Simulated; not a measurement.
# RuGe, r2SCAN: a self-consistent calculation at fixed positions

Program: an electronic-structure code (development build), plane waves with its own PAW datasets. The cell is a known structure type with other elements put in, then strained and with its atoms displaced. It was generated, and needn't be a real material.

## Input

Lengths are in Å, energies in eV and positions fractional. Keys for the starting density, mixing and convergence are left out.

```yaml
crystal:
  lattice:
    - [2.857861, 0.015055, -0.011097]
    - [0.015055, 2.881973, 0.003716]
    - [-0.011097, 0.003716, 2.897749]
  atoms:
    - { symbol: Ru, position: [0.49185, 0.48626, 0.429343] }
    - { symbol: Ge, position: [0.967607, 0.008099, 0.018495] }
kpoints:
  mp_grid: { grid: [6, 6, 6], shift: [0.0, 0.0, 0.5] }
magnetization:
  spin_polarized: false
scf:
  occupations: { method: fermi_dirac, width: 0.0187 }
  lower_state_search: "off"
hamiltonian:
  pseudopotentials: { kind: paw }
  xc: r2scan
basis:
  ecutwfc: 500
```

## Result

- Free energy: -10193.2761 eV per cell, -5096.6380 eV per atom (its zero depends on the PAW datasets)
- Energy extrapolated to zero smearing: -10193.2759 eV per cell
- Valence electrons: 30
- k-points at the start of the run: 108
- Spin: not polarised

Electrons near each atom are the smooth valence density's integral over a sphere (radii in Å: Ru 1.40, Ge 1.40). The spheres may overlap, only waves up to 11 Å⁻¹ are summed, and the values aren't ionic charges.

| Atom | Electrons |
|---|---|
| Ru 1 | 15.92 |
| Ge 2 | 13.89 |

Long-wave Fourier components of the smooth valence density, as the integral over the cell of the density times exp(-iG·r), in electrons:

| h k l | d, Å | Re | Im |
|---|---|---|---|
| 0 0 1 | 2.898 | 0.94 | -5.21 |
| 0 1 0 | 2.882 | 0.09 | -1.31 |
| 1 0 0 | 2.858 | -0.08 | 1.44 |
| 0 1 1 | 2.046 | 12.5 | 1.80 |
| 1 0 -1 | 2.043 | 12.5 | 0.04 |
| 0 1 -1 | 2.041 | 13.0 | -1.61 |
| 1 1 0 | 2.040 | 13.2 | 1.94 |
| 1 0 1 | 2.027 | 12.5 | 3.44 |
| 1 -1 0 | 2.019 | 13.0 | 1.64 |
| 1 1 -1 | 1.671 | 2.14 | 2.88 |
| 1 1 1 | 1.665 | 2.84 | -1.99 |
| 1 -1 -1 | 1.662 | 2.22 | 4.09 |
| 1 -1 1 | 1.651 | 2.48 | -0.72 |
| 0 0 2 | 1.449 | 6.98 | 0.84 |

This state isn't known to be the ground state.
